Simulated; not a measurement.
# O4K2Ir2, r2SCAN with spin-orbit coupling: a self-consistent calculation at fixed positions

Program: an electronic-structure code (development build), plane waves with its own PAW datasets. The cell is a known structure type with other elements put in, then strained and with its atoms displaced. It was generated, and needn't be a real material.

## Input

Lengths are in Å, energies in eV and positions fractional. Keys for the starting density, mixing and convergence are left out.

```yaml
crystal:
  lattice:
    - [3.908672, 0.013714, 0.109427]
    - [0.013714, 3.912913, 0.010906]
    - [0.227065, 0.022631, 7.863751]
  atoms:
    - { symbol: O, position: [0.758028, 0.24958, 0.004598] }
    - { symbol: O, position: [0.256385, 0.75518, 0.994026] }
    - { symbol: K, position: [0.243652, 0.232265, 0.6616] }
    - { symbol: K, position: [0.756483, 0.75078, 0.342429] }
    - { symbol: Ir, position: [0.244517, 0.238174, 0.07367], spin: 1, spin_axis: [0.02886, 0.00288, 0.99958] }
    - { symbol: Ir, position: [0.753631, 0.737144, 0.91846], spin: 1, spin_axis: [0.02886, 0.00288, 0.99958] }
    - { symbol: O, position: [0.257537, 0.2508, 0.323304] }
    - { symbol: O, position: [0.740643, 0.745021, 0.684364] }
kpoints:
  mp_grid: { grid: [5, 5, 3], shift: [0.0, 0.5, 0.5] }
magnetization:
  noncollinear: true
  spin_orbit: true
scf:
  occupations: { method: fermi_dirac }
hamiltonian:
  pseudopotentials: { kind: paw_fr }
  xc: r2scan
basis:
  ecutwfc: 500
```

## Result

- Free energy: -29199.2150 eV per cell, -3649.9019 eV per atom (its zero depends on the PAW datasets)
- Energy extrapolated to zero smearing: -29199.1463 eV per cell
- Valence electrons: 76
- k-points at the start of the run: 75
- Spin: spinor wavefunctions
- Total spin moment of the cell: about (0.0, 0.0, 0.0) μB

Electrons near each atom are the smooth valence density's integral over a sphere (radii in Å: O 0.95, K 1.40, Ir 1.40). The spheres may overlap, only waves up to 11 Å⁻¹ are summed, and the values aren't ionic charges. The spin moments are the program's own, under a smooth weight round each atom that overlaps its neighbours', so an atom can show some of a neighbour's spin and they needn't add up to the total.

| Atom | Electrons | Spin moment (x, y, z), μB |
|---|---|---|
| O 1 | 5.80 | 0.00, 0.00, 0.00 |
| O 2 | 5.81 | 0.00, 0.00, 0.00 |
| K 3 | 7.89 | 0.00, 0.00, 0.00 |
| K 4 | 7.89 | 0.00, 0.00, 0.00 |
| Ir 5 | 16.38 | 0.00, 0.00, 0.01 |
| Ir 6 | 16.51 | 0.00, 0.00, 0.01 |
| O 7 | 5.61 | 0.00, 0.00, 0.01 |
| O 8 | 5.70 | 0.00, 0.00, 0.00 |

Long-wave Fourier components of the smooth valence density, as its integral over the cell times exp(-iG·r), in electrons:

| h k l | d, Å | Re | Im |
|---|---|---|---|
| 0 0 1 | 7.854 | 25.2 | 0.92 |
| 0 0 2 | 3.927 | 11.7 | 1.27 |
| 0 1 0 | 3.913 | 0.63 | -0.02 |
| 1 0 0 | 3.904 | 0.71 | -0.05 |
| 1 0 1 | 3.578 | -9.07 | -0.32 |
| 0 1 1 | 3.510 | -10.4 | -0.67 |
| 0 1 -1 | 3.495 | 10.1 | 0.24 |
| 1 0 -1 | 3.419 | 10.0 | -0.05 |
| 1 0 2 | 2.851 | -16.6 | -0.96 |
| 0 1 2 | 2.779 | -17.6 | -2.46 |
| 1 1 0 | 2.773 | -27.6 | -2.69 |
| 0 1 -2 | 2.764 | 17.5 | 0.71 |
| 1 -1 0 | 2.754 | 27.5 | -1.61 |
| 1 0 -2 | 2.693 | 16.4 | -0.74 |

This state isn't known to be the ground state.
